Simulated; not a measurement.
# Sr2Ag4, a composed functional: a self-consistent calculation at fixed positions

Program: an electronic-structure code (development build), plane waves with its own PAW datasets. The cell matches entry 1509720 of the Crystallography Open Database, at 0.989 times its volume per atom.

## Input

Lengths are in Å, energies in eV and positions fractional. Keys for the starting density, mixing and convergence are left out.

```yaml
crystal:
  lattice:
    - [-2.399982, 3.841367, 4.116889]
    - [4.799965, 0.0, 0.0]
    - [2.399982, 3.841367, -4.116889]
  atoms:
    - { symbol: Sr, position: [0.3, 0.05, 0.2] }
    - { symbol: Sr, position: [0.7, 0.95, 0.8] }
    - { symbol: Ag, position: [0.89, 0.34, 0.21] }
    - { symbol: Ag, position: [0.29, 0.34, 0.61] }
    - { symbol: Ag, position: [0.11, 0.66, 0.79] }
    - { symbol: Ag, position: [0.71, 0.66, 0.39] }
kpoints:
  mp_grid: { grid: [3, 4, 3], shift: [0.0, 0.0, 0.0] }
magnetization:
  spin_polarized: false
scf:
  occupations: { method: fermi_dirac, width: 0.037 }
  lower_state_search: "off"
hamiltonian:
  pseudopotentials: { kind: paw }
  xc:
    exchange: { pbe: { weight: 1.0, kappa: 1.272, mu: 0.267 } }
    correlation: { pbe: { weight: 1.0, beta: 0.0558 } }
basis:
  ecutwfc: 420
```

## Result

- Free energy: -37725.0740 eV per cell, -6287.5123 eV per atom (its zero depends on the PAW datasets)
- Energy extrapolated to zero smearing: -37725.0671 eV per cell
- Valence electrons: 96
- k-points at the start of the run: 14
- Spin: not polarised

Electrons near each atom are the smooth valence density's integral over a sphere (radii in Å: Sr 1.40, Ag 1.40). The spheres may overlap, only waves up to 11 Å⁻¹ are summed, and the values aren't ionic charges.

| Atom | Electrons |
|---|---|
| Sr 1 | 8.03 |
| Sr 2 | 8.03 |
| Ag 3 | 18.10 |
| Ag 4 | 18.10 |
| Ag 5 | 18.10 |
| Ag 6 | 18.10 |

Long-wave Fourier components of the smooth valence density, as its integral over the cell times exp(-iG·r), in electrons:

| h k l | d, Å | Re | Im |
|---|---|---|---|
| 0 0 1 | 5.617 | -12.8 | 0.00 |
| 1 0 0 | 5.617 | 12.8 | 0.00 |
| 1 -1 -1 | 4.147 | -20.7 | 0.00 |
| 0 1 0 | 4.147 | -20.6 | 0.00 |
| 1 0 -1 | 4.117 | -15.7 | 0.00 |
| 0 1 1 | 4.071 | -0.02 | 0.00 |
| 1 -1 0 | 4.071 | 0.02 | 0.00 |
| 1 0 1 | 3.841 | 35.8 | 0.00 |
| 0 1 -1 | 2.895 | 18.9 | 0.00 |
| 1 1 0 | 2.895 | -18.9 | 0.00 |
| 1 -1 -2 | 2.895 | 18.9 | 0.00 |
| 2 -1 -1 | 2.895 | -18.9 | 0.00 |
| 0 1 2 | 2.818 | -29.0 | 0.00 |
| 1 1 1 | 2.818 | -29.1 | 0.00 |

This state isn't known to be the ground state.
